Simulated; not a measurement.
# Pr2Lu2Se6, r2SCAN: a self-consistent calculation at fixed positions

Program: an electronic-structure code (development build), plane waves with its own PAW datasets. The cell is strained, with displaced atoms. It was generated, and needn't be a real material.

## Input

Lengths are in Å, energies in eV and positions fractional. Keys for the starting density, mixing and convergence are left out.

```yaml
crystal:
  lattice:
    - [3.937777, -0.013443, -0.040415]
    - [1.990699, -6.853551, -0.048168]
    - [0.099545, -0.042448, -9.690878]
  atoms:
    - { symbol: Pr, position: [0.779114, 0.506519, 0.752738] }
    - { symbol: Pr, position: [0.233536, 0.487377, 0.248634] }
    - { symbol: Lu, position: [0.988794, 4.6e-05, 0.995254] }
    - { symbol: Lu, position: [0.015699, 0.986325, 0.510505] }
    - { symbol: Se, position: [0.350644, 0.30225, 0.932704] }
    - { symbol: Se, position: [0.622268, 0.700406, 0.43847] }
    - { symbol: Se, position: [0.649441, 0.709251, 0.066085] }
    - { symbol: Se, position: [0.372909, 0.275738, 0.569046] }
    - { symbol: Se, position: [0.08203, 0.831727, 0.747827] }
    - { symbol: Se, position: [0.890407, 0.178389, 0.260215] }
kpoints:
  mp_grid: { grid: [5, 3, 2], shift: [0.0, 0.0, 0.0] }
magnetization:
  spin_polarized: false
scf:
  occupations: { method: fermi_dirac, width: 0.0179 }
  lower_state_search: standard
hamiltonian:
  pseudopotentials: { kind: paw }
  xc: r2scan
basis:
  ecutwfc: 500
```

## Result

- Free energy: -76271.2510 eV per cell, -7627.1251 eV per atom (its zero depends on the PAW datasets)
- Energy extrapolated to zero smearing: -76271.2329 eV per cell
- Valence electrons: 172
- k-points at the start of the run: 16
- Spin: not polarised

Electrons near each atom are the smooth valence density's integral over a sphere (radii in Å: Pr 1.40, Lu 1.40, Se 1.40). The spheres may overlap, only waves up to 11 Å⁻¹ are summed, and the values aren't ionic charges.

| Atom | Electrons |
|---|---|
| Pr 1 | 10.32 |
| Pr 2 | 10.31 |
| Lu 3 | 22.74 |
| Lu 4 | 22.86 |
| Se 5 | 15.14 |
| Se 6 | 15.13 |
| Se 7 | 15.13 |
| Se 8 | 15.12 |
| Se 9 | 15.31 |
| Se 10 | 15.20 |

Long-wave Fourier components of the smooth valence density, as its integral over the cell times exp(-iG·r), in electrons:

| h k l | d, Å | Re | Im |
|---|---|---|---|
| 0 0 1 | 9.689 | -0.99 | 3.06 |
| 0 1 0 | 6.846 | 22.4 | 0.86 |
| 0 1 1 | 5.614 | -6.44 | 2.43 |
| 0 1 -1 | 5.569 | 2.40 | -3.81 |
| 0 0 2 | 4.845 | 33.5 | -0.73 |
| 0 1 2 | 3.970 | 35.3 | 0.26 |
| 0 1 -2 | 3.939 | 31.1 | 5.99 |
| 1 1 0 | 3.790 | 29.4 | 1.74 |
| 1 0 0 | 3.777 | 28.3 | 0.89 |
| 1 1 1 | 3.557 | -16.8 | 3.58 |
| 1 0 1 | 3.540 | 17.0 | 6.15 |
| 1 1 -1 | 3.504 | 11.3 | 3.27 |
| 1 0 -1 | 3.499 | -13.0 | -0.30 |
| 0 2 0 | 3.423 | -4.67 | 2.82 |

This state isn't known to be the ground state.
